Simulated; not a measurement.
# Sb6Pd2, a composed functional: a self-consistent calculation at fixed positions

Program: an electronic-structure code (development build), plane waves with its own PAW datasets. The cell is a known structure type with other elements put in, then strained and with its atoms displaced. It was generated, and needn't be a real material.

## Input

Lengths are in Å, energies in eV and positions fractional. Keys for the starting density, mixing and convergence are left out.

```yaml
crystal:
  lattice:
    - [4.451377, 0.02503, 0.064259]
    - [0.02503, 4.420751, -0.046101]
    - [0.140956, -0.101126, 9.58324]
  atoms:
    - { symbol: Sb, position: [0.750408, 0.222386, 0.512133] }
    - { symbol: Sb, position: [0.250541, 0.721231, 0.537161] }
    - { symbol: Sb, position: [0.293554, 0.207644, 0.6498] }
    - { symbol: Sb, position: [0.71732, 0.723428, 0.328206] }
    - { symbol: Sb, position: [0.226052, 0.251202, 0.265185] }
    - { symbol: Sb, position: [0.696974, 0.730538, 0.710136] }
    - { symbol: Pd, position: [0.814096, 0.182455, 0.012297] }
    - { symbol: Pd, position: [0.328086, 0.724814, 0.01813] }
kpoints:
  mp_grid: { grid: [4, 4, 2], shift: [0.5, 0.5, 0.0] }
magnetization:
  spin_polarized: false
scf:
  occupations: { method: fermi_dirac }
  lower_state_search: "off"
hamiltonian:
  pseudopotentials: { kind: paw }
  xc: { exchange: r2scan, correlation: pbesol }
basis:
  ecutwfc: 500
```

## Result

- Free energy: -53026.2107 eV per cell, -6628.2763 eV per atom (its zero depends on the PAW datasets)
- Energy extrapolated to zero smearing: -53026.1205 eV per cell
- Valence electrons: 126
- k-points at the start of the run: 16
- Spin: not polarised

Electrons near each atom are the smooth valence density's integral over a sphere (radii in Å: Sb 1.40, Pd 1.40). The spheres may overlap, only waves up to 11 Å⁻¹ are summed, and the values aren't ionic charges.

| Atom | Electrons |
|---|---|
| Sb 1 | 13.63 |
| Sb 2 | 13.74 |
| Sb 3 | 13.80 |
| Sb 4 | 13.16 |
| Sb 5 | 13.00 |
| Sb 6 | 13.33 |
| Pd 7 | 16.94 |
| Pd 8 | 16.94 |

Long-wave Fourier components of the smooth valence density, as its integral over the cell times exp(-iG·r), in electrons:

| h k l | d, Å | Re | Im |
|---|---|---|---|
| 0 0 1 | 9.579 | -13.1 | -0.38 |
| 0 0 2 | 4.789 | 19.7 | -17.7 |
| 1 0 0 | 4.450 | -8.59 | 0.24 |
| 0 1 0 | 4.420 | 3.27 | 1.27 |
| 1 0 1 | 4.082 | 0.89 | -5.27 |
| 0 1 -1 | 4.046 | 7.53 | -1.42 |
| 1 0 -1 | 3.991 | 3.94 | 5.06 |
| 0 1 1 | 3.981 | -1.26 | 2.94 |
| 1 0 2 | 3.309 | -11.6 | 3.72 |
| 0 1 -2 | 3.283 | 10.8 | 1.54 |
| 0 1 2 | 3.214 | -1.84 | -4.39 |
| 1 0 -2 | 3.213 | 15.9 | -2.63 |
| 0 0 3 | 3.193 | 34.4 | 7.08 |
| 1 1 0 | 3.154 | 6.54 | -9.19 |

This state isn't known to be the ground state.
